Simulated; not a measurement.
# C8Sc6Ir2, r2SCAN: a self-consistent calculation at fixed positions

Program: an electronic-structure code (development build), plane waves with its own PAW datasets. The cell matches entry 1536114 of the Crystallography Open Database, at 0.987 times its volume per atom.

## Input

Lengths are in Å, energies in eV and positions fractional. Keys for the starting density, mixing and convergence are left out.

```yaml
crystal:
  lattice:
    - [5.574495, 0.0, 0.0]
    - [2.787248, -6.09306, 0.0]
    - [1.475595, 0.0, -5.375442]
  atoms:
    - { symbol: C, position: [0.2901, 0.2582, 0.9187] }
    - { symbol: C, position: [0.4517, 0.2582, 0.0813] }
    - { symbol: C, position: [0.7099, 0.7418, 0.0813] }
    - { symbol: C, position: [0.5483, 0.7418, 0.9187] }
    - { symbol: C, position: [0.0466, 0.7438, 0.4184] }
    - { symbol: C, position: [0.2096, 0.7438, 0.5816] }
    - { symbol: C, position: [0.9534, 0.2562, 0.5816] }
    - { symbol: C, position: [0.7904, 0.2562, 0.4184] }
    - { symbol: Sc, position: [0.18953, 0.62094, 0.0] }
    - { symbol: Sc, position: [0.81047, 0.37906, 0.0] }
    - { symbol: Sc, position: [0.30846, 0.38308, 0.5] }
    - { symbol: Sc, position: [0.69154, 0.61692, 0.5] }
    - { symbol: Sc, position: [0.761, 0.0, 0.7621] }
    - { symbol: Sc, position: [0.239, 0.0, 0.2379] }
    - { symbol: Ir, position: [0.27099, 0.0, 0.72876] }
    - { symbol: Ir, position: [0.72901, 0.0, 0.27124] }
kpoints:
  mp_grid: { grid: [4, 3, 4], shift: [0.0, 0.0, 0.5] }
magnetization:
  spin_polarized: false
scf:
  occupations: { method: fermi_dirac }
  lower_state_search: "off"
hamiltonian:
  pseudopotentials: { kind: paw }
  xc: r2scan
basis:
  ecutwfc: 500
```

## Result

- Free energy: -38764.4977 eV per cell, -2422.7811 eV per atom (its zero depends on the PAW datasets)
- Energy extrapolated to zero smearing: -38764.4478 eV per cell
- Valence electrons: 132
- k-points at the start of the run: 24
- Spin: not polarised

Electrons near each atom are the smooth valence density's integral over a sphere (radii in Å: C 1.06, Sc 1.40, Ir 1.40). The spheres may overlap, only waves up to 11 Å⁻¹ are summed, and the values aren't ionic charges.

| Atom | Electrons |
|---|---|
| C 1 | 4.19 |
| C 2 | 4.19 |
| C 3 | 4.19 |
| C 4 | 4.19 |
| C 5 | 4.19 |
| C 6 | 4.19 |
| C 7 | 4.19 |
| C 8 | 4.19 |
| Sc 9 | 9.86 |
| Sc 10 | 9.86 |
| Sc 11 | 9.90 |
| Sc 12 | 9.90 |
| Sc 13 | 9.97 |
| Sc 14 | 9.97 |
| Ir 15 | 16.41 |
| Ir 16 | 16.41 |

Long-wave Fourier components of the smooth valence density, as its integral over the cell times exp(-iG·r), in electrons:

| h k l | d, Å | Re | Im |
|---|---|---|---|
| 0 1 0 | 6.093 | 19.6 | 0.00 |
| 0 0 1 | 5.375 | -2.42 | 0.00 |
| 1 1 0 | 4.918 | -2.18 | 0.00 |
| 1 0 0 | 4.918 | -2.18 | 0.00 |
| 1 1 1 | 4.166 | 12.8 | 0.00 |
| 1 0 1 | 4.166 | 12.8 | 0.00 |
| 0 1 1 | 4.031 | -1.98 | 0.00 |
| 0 1 -1 | 4.031 | -1.98 | 0.00 |
| 1 1 -1 | 3.257 | -11.3 | 0.00 |
| 1 0 -1 | 3.257 | -11.3 | 0.00 |
| 1 2 0 | 3.241 | -1.96 | 0.00 |
| 1 -1 0 | 3.241 | -1.96 | 0.00 |
| 0 2 0 | 3.046 | 16.1 | 0.00 |
| 1 2 1 | 2.995 | -8.02 | 0.00 |

This state isn't known to be the ground state.
